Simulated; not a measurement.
# P2Cs2H4O8, a composed functional: a self-consistent calculation at fixed positions

Program: an electronic-structure code (development build), plane waves with its own PAW datasets. The cell is a known structure type with other elements put in, at an estimated volume. It was generated, and needn't be a real material.

## Input

Lengths are in Å, energies in eV and positions fractional. Keys for the starting density, mixing and convergence are left out.

```yaml
crystal:
  lattice:
    - [0.0, 5.46906, 3.876565]
    - [0.0, -5.46906, 3.876565]
    - [5.672494, 0.0, -3.876565]
  atoms:
    - { symbol: P, position: [0.0, 0.0, 0.0] }
    - { symbol: P, position: [0.75, 0.25, 0.5] }
    - { symbol: Cs, position: [0.4877, 0.4877, 0.0] }
    - { symbol: Cs, position: [0.2377, 0.7377, 0.5] }
    - { symbol: H, position: [0.0057, 0.6463, 0.9194] }
    - { symbol: H, position: [0.7269, 0.0863, 0.0806] }
    - { symbol: H, position: [0.8363, 0.9769, 0.5806] }
    - { symbol: H, position: [0.3963, 0.2557, 0.4194] }
    - { symbol: O, position: [0.2167, 0.2729, 0.2388] }
    - { symbol: O, position: [0.0341, 0.9779, 0.7612] }
    - { symbol: O, position: [0.7279, 0.2841, 0.2612] }
    - { symbol: O, position: [0.0229, 0.4667, 0.7388] }
    - { symbol: O, position: [0.0244, 0.7852, 0.0554] }
    - { symbol: O, position: [0.7298, 0.969, 0.9446] }
    - { symbol: O, position: [0.719, 0.9798, 0.4446] }
    - { symbol: O, position: [0.5352, 0.2744, 0.5554] }
kpoints:
  mp_grid: { grid: [3, 3, 3], shift: [0.5, 0.5, 0.0] }
magnetization:
  spin_polarized: false
scf:
  occupations: { method: fermi_dirac }
  lower_state_search: "off"
hamiltonian:
  pseudopotentials: { kind: paw }
  xc: { exchange: r2scan, correlation: pbe }
basis:
  ecutwfc: 500
```

## Result

- Free energy: -17509.6248 eV per cell, -1094.3515 eV per atom (its zero depends on the PAW datasets)
- Energy extrapolated to zero smearing: -17509.6248 eV per cell
- Valence electrons: 80
- k-points at the start of the run: 8
- Spin: not polarised

Electrons near each atom are the smooth valence density's integral over a sphere (radii in Å: P 1.39, Cs 1.40, H 0.66, O 0.95). The spheres may overlap, only waves up to 11 Å⁻¹ are summed, and the values aren't ionic charges.

| Atom | Electrons |
|---|---|
| P 1 | 7.30 |
| P 2 | 7.30 |
| Cs 3 | 6.71 |
| Cs 4 | 6.71 |
| H 5 | 0.96 |
| H 6 | 0.96 |
| H 7 | 0.96 |
| H 8 | 0.96 |
| O 9 | 5.75 |
| O 10 | 5.75 |
| O 11 | 5.75 |
| O 12 | 5.75 |
| O 13 | 5.97 |
| O 14 | 5.97 |
| O 15 | 5.97 |
| O 16 | 5.97 |

Long-wave Fourier components of the smooth valence density, as its integral over the cell times exp(-iG·r), in electrons:

| h k l | d, Å | Re | Im |
|---|---|---|---|
| 0 1 0 | 5.525 | 6.94 | -7.84 |
| 0 1 -1 | 5.525 | 7.84 | 6.94 |
| 1 0 0 | 5.525 | 7.84 | 6.94 |
| 1 0 -1 | 5.525 | 6.94 | -7.84 |
| 1 -1 1 | 3.937 | 15.3 | 0.00 |
| 1 -1 -1 | 3.937 | 15.3 | 0.00 |
| 0 1 1 | 3.246 | -6.16 | 8.63 |
| 0 1 -2 | 3.246 | 8.63 | 6.16 |
| 1 0 1 | 3.246 | 8.63 | 6.16 |
| 1 0 -2 | 3.246 | -6.16 | 8.63 |
| 1 1 0 | 3.201 | 10.1 | 19.1 |
| 1 1 -2 | 3.201 | 10.1 | 19.1 |
| 1 -2 0 | 3.168 | 8.71 | 7.07 |
| 1 -2 1 | 3.168 | -7.07 | 8.71 |

This state isn't known to be the ground state.
